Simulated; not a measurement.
# Ga2CaAl2, a composed functional: a self-consistent calculation at fixed positions

Program: an electronic-structure code (development build), plane waves with its own PAW datasets. The cell matches entry 8104451 of the Crystallography Open Database, at 1.014 times its volume per atom.

## Input

Lengths are in Å, energies in eV and positions fractional. Keys for the starting density, mixing and convergence are left out.

```yaml
crystal:
  lattice:
    - [0.0, 4.298547, 0.0]
    - [4.298547, 0.0, 0.0]
    - [2.149273, 2.149273, -5.533952]
  atoms:
    - { symbol: Ga, position: [0.38767, 0.38767, 0.22466] }
    - { symbol: Ga, position: [0.61233, 0.61233, 0.77534] }
    - { symbol: Ca, position: [0.0, 0.0, 0.0] }
    - { symbol: Al, position: [0.75, 0.25, 0.5] }
    - { symbol: Al, position: [0.25, 0.75, 0.5] }
kpoints:
  mp_grid: { grid: [5, 5, 3], shift: [0.5, 0.5, 0.5] }
magnetization:
  spin_polarized: false
scf:
  occupations: { method: cold, width: 0.1845 }
  lower_state_search: "off"
hamiltonian:
  pseudopotentials: { kind: paw }
  xc: { exchange: r2scan, correlation: pbesol }
basis:
  ecutwfc: 500
```

## Result

- Free energy: -10502.7514 eV per cell, -2100.5503 eV per atom (its zero depends on the PAW datasets)
- Energy extrapolated to zero smearing: -10502.7520 eV per cell
- Valence electrons: 42
- k-points at the start of the run: 24
- Spin: not polarised

Electrons near each atom are the smooth valence density's integral over a sphere (radii in Å: Ga 1.40, Ca 1.40, Al 1.40). The spheres may overlap, only waves up to 11 Å⁻¹ are summed, and the values aren't ionic charges.

| Atom | Electrons |
|---|---|
| Ga 1 | 12.28 |
| Ga 2 | 12.28 |
| Ca 3 | 8.33 |
| Al 4 | 2.05 |
| Al 5 | 2.05 |

Long-wave Fourier components of the smooth valence density, as its integral over the cell times exp(-iG·r), in electrons:

| h k l | d, Å | Re | Im |
|---|---|---|---|
| 0 0 1 | 5.534 | 7.93 | 0.00 |
| 0 1 1 | 4.007 | -9.16 | 0.00 |
| 1 0 1 | 4.007 | -9.16 | 0.00 |
| 0 1 0 | 4.007 | -9.15 | 0.00 |
| 1 0 0 | 4.007 | -9.15 | 0.00 |
| 1 -1 0 | 3.039 | 22.8 | 0.00 |
| 1 1 1 | 3.039 | 22.9 | 0.00 |
| 0 1 2 | 2.800 | 14.5 | 0.00 |
| 0 1 -1 | 2.800 | 14.5 | 0.00 |
| 1 0 2 | 2.800 | 14.5 | 0.00 |
| 1 0 -1 | 2.800 | 14.5 | 0.00 |
| 0 0 2 | 2.767 | -10.9 | 0.00 |
| 1 1 2 | 2.664 | 8.17 | 0.00 |
| 1 -1 1 | 2.664 | 8.17 | 0.00 |

This state isn't known to be the ground state.
